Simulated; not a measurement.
# MnBi2Ge4, r2SCAN: a self-consistent calculation at fixed positions

Program: an electronic-structure code (development build), plane waves with its own PAW datasets. The cell is a known structure type with other elements put in, at an estimated volume. It was generated, and needn't be a real material.

## Input

Lengths are in Å, energies in eV and positions fractional. Keys for the starting density, mixing and convergence are left out.

```yaml
crystal:
  lattice:
    - [1.91959, 3.324824, 0.0]
    - [-1.91959, 3.324824, 0.0]
    - [0.0, -2.216549, 12.080675]
  atoms:
    - { symbol: Mn, position: [0.0, 0.0, 0.0] }
    - { symbol: Bi, position: [0.4249, 0.4249, 0.2747] }
    - { symbol: Bi, position: [0.5751, 0.5751, 0.7253] }
    - { symbol: Ge, position: [0.1333, 0.1333, 0.3999] }
    - { symbol: Ge, position: [0.8667, 0.8667, 0.6001] }
    - { symbol: Ge, position: [0.2944, 0.2944, 0.8832] }
    - { symbol: Ge, position: [0.7056, 0.7056, 0.1168] }
kpoints:
  mp_grid: { grid: [5, 5, 2], shift: [0.0, 0.0, 0.0] }
magnetization:
  spin_polarized: false
scf:
  occupations: { method: fermi_dirac }
  lower_state_search: "off"
hamiltonian:
  pseudopotentials: { kind: paw }
  xc: r2scan
basis:
  ecutwfc: 500
```

## Result

- Free energy: -45931.7607 eV per cell, -6561.6801 eV per atom (its zero depends on the PAW datasets)
- Energy extrapolated to zero smearing: -45931.6203 eV per cell
- Valence electrons: 101
- k-points at the start of the run: 18
- Spin: not polarised

Electrons near each atom are the smooth valence density's integral over a sphere (radii in Å: Mn 1.40, Bi 1.40, Ge 1.40). The spheres may overlap, only waves up to 11 Å⁻¹ are summed, and the values aren't ionic charges.

| Atom | Electrons |
|---|---|
| Mn 1 | 14.33 |
| Bi 2 | 13.04 |
| Bi 3 | 13.04 |
| Ge 4 | 12.87 |
| Ge 5 | 12.87 |
| Ge 6 | 12.89 |
| Ge 7 | 12.89 |

Long-wave Fourier components of the smooth valence density, as its integral over the cell times exp(-iG·r), in electrons:

| h k l | d, Å | Re | Im |
|---|---|---|---|
| 0 0 1 | 12.081 | 8.39 | 0.00 |
| 0 0 2 | 6.040 | 0.11 | 0.00 |
| 0 0 3 | 4.027 | 15.0 | 0.00 |
| 0 1 0 | 3.311 | 3.50 | 0.00 |
| 1 1 -1 | 3.311 | 3.50 | 0.00 |
| 1 0 0 | 3.311 | 3.50 | 0.00 |
| 0 1 -1 | 3.270 | 1.81 | 0.00 |
| 1 1 0 | 3.270 | 1.81 | 0.00 |
| 1 0 -1 | 3.270 | 1.81 | 0.00 |
| 0 1 1 | 3.121 | -5.15 | 0.00 |
| 1 1 -2 | 3.121 | -5.15 | 0.00 |
| 1 0 1 | 3.121 | -5.15 | 0.00 |
| 0 1 -2 | 3.022 | -7.06 | 0.00 |
| 1 1 1 | 3.022 | -7.06 | 0.00 |

This state isn't known to be the ground state.
